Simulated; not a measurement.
# Tm2Ge4, PBE: a self-consistent calculation at fixed positions

Program: an electronic-structure code (development build), plane waves with its own PAW datasets. The cell matches entry 4001134 of the Crystallography Open Database, at 1.018 times its volume per atom.

## Input

Lengths are in Å, energies in eV and positions fractional. Keys for the starting density, mixing and convergence are left out.

```yaml
crystal:
  lattice:
    - [4.020424, 0.0, 0.0]
    - [2.010212, -7.90556, 0.0]
    - [0.0, 0.0, -3.883023]
  atoms:
    - { symbol: Tm, position: [0.10358, 0.79284, 0.75] }
    - { symbol: Tm, position: [0.89642, 0.20716, 0.25] }
    - { symbol: Ge, position: [0.7473, 0.5054, 0.75] }
    - { symbol: Ge, position: [0.2527, 0.4946, 0.25] }
    - { symbol: Ge, position: [0.44727, 0.10546, 0.75] }
    - { symbol: Ge, position: [0.55273, 0.89454, 0.25] }
kpoints:
  mp_grid: { grid: [5, 3, 5], shift: [0.0, 0.5, 0.5] }
magnetization:
  spin_polarized: false
scf:
  occupations: { method: fermi_dirac }
  lower_state_search: "off"
hamiltonian:
  pseudopotentials: { kind: paw }
  xc: pbe
basis:
  ecutwfc: 420
```

## Result

- Free energy: -43005.5194 eV per cell, -7167.5866 eV per atom (its zero depends on the PAW datasets)
- Energy extrapolated to zero smearing: -43005.1538 eV per cell
- Valence electrons: 102
- k-points at the start of the run: 24
- Spin: not polarised

Electrons near each atom are the smooth valence density's integral over a sphere (radii in Å: Tm 1.40, Ge 1.40). The spheres may overlap, only waves up to 11 Å⁻¹ are summed, and the values aren't ionic charges.

| Atom | Electrons |
|---|---|
| Tm 1 | 20.94 |
| Tm 2 | 20.94 |
| Ge 3 | 12.82 |
| Ge 4 | 12.82 |
| Ge 5 | 13.07 |
| Ge 6 | 13.07 |

Long-wave Fourier components of the smooth valence density, as its integral over the cell times exp(-iG·r), in electrons:

| h k l | d, Å | Re | Im |
|---|---|---|---|
| 0 1 0 | 7.906 | 5.91 | 0.00 |
| 0 2 0 | 3.953 | -3.62 | 0.00 |
| 1 0 0 | 3.896 | 7.34 | 0.00 |
| 1 1 0 | 3.896 | 7.34 | 0.00 |
| 0 1 1 | 3.485 | -20.6 | 0.00 |
| 0 1 -1 | 3.485 | 20.6 | 0.00 |
| 1 2 0 | 3.196 | -22.0 | 0.00 |
| 1 -1 0 | 3.196 | -22.0 | 0.00 |
| 0 2 1 | 2.770 | 3.81 | 0.00 |
| 0 2 -1 | 2.770 | -3.81 | 0.00 |
| 1 0 1 | 2.750 | 5.72 | 0.00 |
| 1 0 -1 | 2.750 | -5.72 | 0.00 |
| 1 1 1 | 2.750 | -5.72 | 0.00 |
| 1 1 -1 | 2.750 | 5.72 | 0.00 |

This state isn't known to be the ground state.
